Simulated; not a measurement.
# Pb4Y2, PBE: a self-consistent calculation at fixed positions

Program: an electronic-structure code (development build), plane waves with its own PAW datasets. The cell is strained, with displaced atoms. It was generated, and needn't be a real material.

## Input

Lengths are in Å, energies in eV and positions fractional. Keys for the starting density, mixing and convergence are left out.

```yaml
crystal:
  lattice:
    - [4.431775, -0.010435, -0.063426]
    - [2.234762, -7.914379, -0.039193]
    - [0.062032, -0.004045, -4.346747]
  atoms:
    - { symbol: Pb, position: [0.456784, 0.129627, 0.758772] }
    - { symbol: Pb, position: [0.593574, 0.866871, 0.187896] }
    - { symbol: "Y", position: [0.063079, 0.799616, 0.772534] }
    - { symbol: "Y", position: [0.912841, 0.195732, 0.258058] }
    - { symbol: Pb, position: [0.691758, 0.480152, 0.828591] }
    - { symbol: Pb, position: [0.245186, 0.540102, 0.260586] }
kpoints:
  mp_grid: { grid: [4, 3, 4], shift: [0.5, 0.5, 0.0] }
magnetization:
  spin_polarized: false
scf:
  occupations: { method: fermi_dirac }
  lower_state_search: "off"
hamiltonian:
  pseudopotentials: { kind: paw }
  xc: pbe
basis:
  ecutwfc: 420
```

## Result

- Free energy: -55322.8111 eV per cell, -9220.4685 eV per atom (its zero depends on the PAW datasets)
- Energy extrapolated to zero smearing: -55322.7544 eV per cell
- Valence electrons: 78
- k-points at the start of the run: 24
- Spin: not polarised

Electrons near each atom are the smooth valence density's integral over a sphere (radii in Å: Pb 1.40, Y 1.40). The spheres may overlap, only waves up to 11 Å⁻¹ are summed, and the values aren't ionic charges.

| Atom | Electrons |
|---|---|
| Pb 1 | 12.25 |
| Pb 2 | 12.31 |
| Y 3 | 9.08 |
| Y 4 | 8.95 |
| Pb 5 | 12.25 |
| Pb 6 | 12.26 |

Long-wave Fourier components of the smooth valence density, as its integral over the cell times exp(-iG·r), in electrons:

| h k l | d, Å | Re | Im |
|---|---|---|---|
| 0 1 0 | 7.909 | -1.42 | 1.86 |
| 0 0 1 | 4.345 | 9.19 | -0.46 |
| 1 1 0 | 4.271 | -0.97 | 4.62 |
| 1 0 0 | 4.261 | -8.25 | 3.17 |
| 0 2 0 | 3.954 | 5.07 | -2.59 |
| 0 1 1 | 3.811 | 3.06 | 4.02 |
| 0 1 -1 | 3.806 | -4.77 | 1.50 |
| 1 2 0 | 3.400 | -19.6 | -0.32 |
| 1 -1 0 | 3.384 | -7.19 | 0.68 |
| 1 1 1 | 3.090 | -0.98 | -2.36 |
| 1 0 1 | 3.084 | -6.80 | 1.23 |
| 1 1 -1 | 3.004 | -1.62 | -4.47 |
| 1 0 -1 | 3.002 | -0.46 | 8.59 |
| 0 2 1 | 2.927 | 5.01 | 4.05 |

This state isn't known to be the ground state.
